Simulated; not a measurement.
# Br2O8Mn2, PBEsol with spin-orbit coupling: a self-consistent calculation at fixed positions

Program: an electronic-structure code (development build), plane waves with its own PAW datasets. The cell is a known structure type with other elements put in, at an estimated volume. It was generated, and needn't be a real material.

## Input

Lengths are in Å, energies in eV and positions fractional. Keys for the starting density, mixing and convergence are left out.

```yaml
crystal:
  lattice:
    - [2.762756, 4.220455, 0.0]
    - [2.762756, -4.220455, 0.0]
    - [0.0, 0.0, -7.184111]
  atoms:
    - { symbol: Br, position: [0.35, 0.65, 0.75] }
    - { symbol: Br, position: [0.65, 0.35, 0.25] }
    - { symbol: O, position: [0.25, 0.75, 0.942] }
    - { symbol: O, position: [0.75, 0.25, 0.442] }
    - { symbol: O, position: [0.75, 0.25, 0.058] }
    - { symbol: O, position: [0.25, 0.75, 0.558] }
    - { symbol: Mn, position: [0.0, 0.0, 0.0] }
    - { symbol: Mn, position: [0.0, 0.0, 0.5] }
    - { symbol: O, position: [0.719, 0.781, 0.75] }
    - { symbol: O, position: [0.281, 0.219, 0.25] }
    - { symbol: O, position: [0.781, 0.719, 0.25] }
    - { symbol: O, position: [0.219, 0.281, 0.75] }
kpoints:
  mp_grid: { grid: [4, 4, 3], shift: [0.5, 0.5, 0.0] }
magnetization:
  noncollinear: true
  spin_orbit: true
scf:
  occupations: { method: fermi_dirac }
hamiltonian:
  pseudopotentials: { kind: paw_fr }
  xc: pbesol
basis:
  ecutwfc: 420
```

## Result

- Free energy: -17672.2231 eV per cell, -1472.6853 eV per atom (its zero depends on the PAW datasets)
- Energy extrapolated to zero smearing: -17671.9155 eV per cell
- Valence electrons: 92
- k-points at the start of the run: 12
- Spin: spinor wavefunctions, with every site's spin moment under 0.01 μB

Electrons near each atom are the smooth valence density's integral over a sphere (radii in Å: Br 1.40, O 0.95, Mn 1.40). The spheres may overlap, only waves up to 11 Å⁻¹ are summed, and the values aren't ionic charges.

| Atom | Electrons |
|---|---|
| Br 1 | 9.17 |
| Br 2 | 9.17 |
| O 3 | 5.76 |
| O 4 | 5.76 |
| O 5 | 5.76 |
| O 6 | 5.76 |
| Mn 7 | 14.06 |
| Mn 8 | 14.06 |
| O 9 | 5.68 |
| O 10 | 5.68 |
| O 11 | 5.68 |
| O 12 | 5.68 |

Long-wave Fourier components of the smooth valence density, as its integral over the cell times exp(-iG·r), in electrons:

| h k l | d, Å | Re | Im |
|---|---|---|---|
| 0 1 0 | 4.623 | 19.9 | 0.00 |
| 1 0 0 | 4.623 | 19.9 | 0.00 |
| 1 -1 0 | 4.221 | 20.1 | 0.00 |
| 0 1 1 | 3.888 | -12.9 | 0.00 |
| 0 1 -1 | 3.888 | 12.9 | 0.00 |
| 1 0 1 | 3.888 | 12.9 | 0.00 |
| 1 0 -1 | 3.888 | -12.9 | 0.00 |
| 1 -1 1 | 3.639 | -13.6 | 0.00 |
| 1 -1 -1 | 3.639 | 13.6 | 0.00 |
| 0 0 2 | 3.592 | 11.2 | 0.00 |
| 0 1 2 | 2.837 | 22.6 | 0.00 |
| 0 1 -2 | 2.837 | 22.6 | 0.00 |
| 1 0 2 | 2.837 | 22.6 | 0.00 |
| 1 0 -2 | 2.837 | 22.6 | 0.00 |

A later search on this cell and these settings reached a lower state, so the state above isn't the ground state.
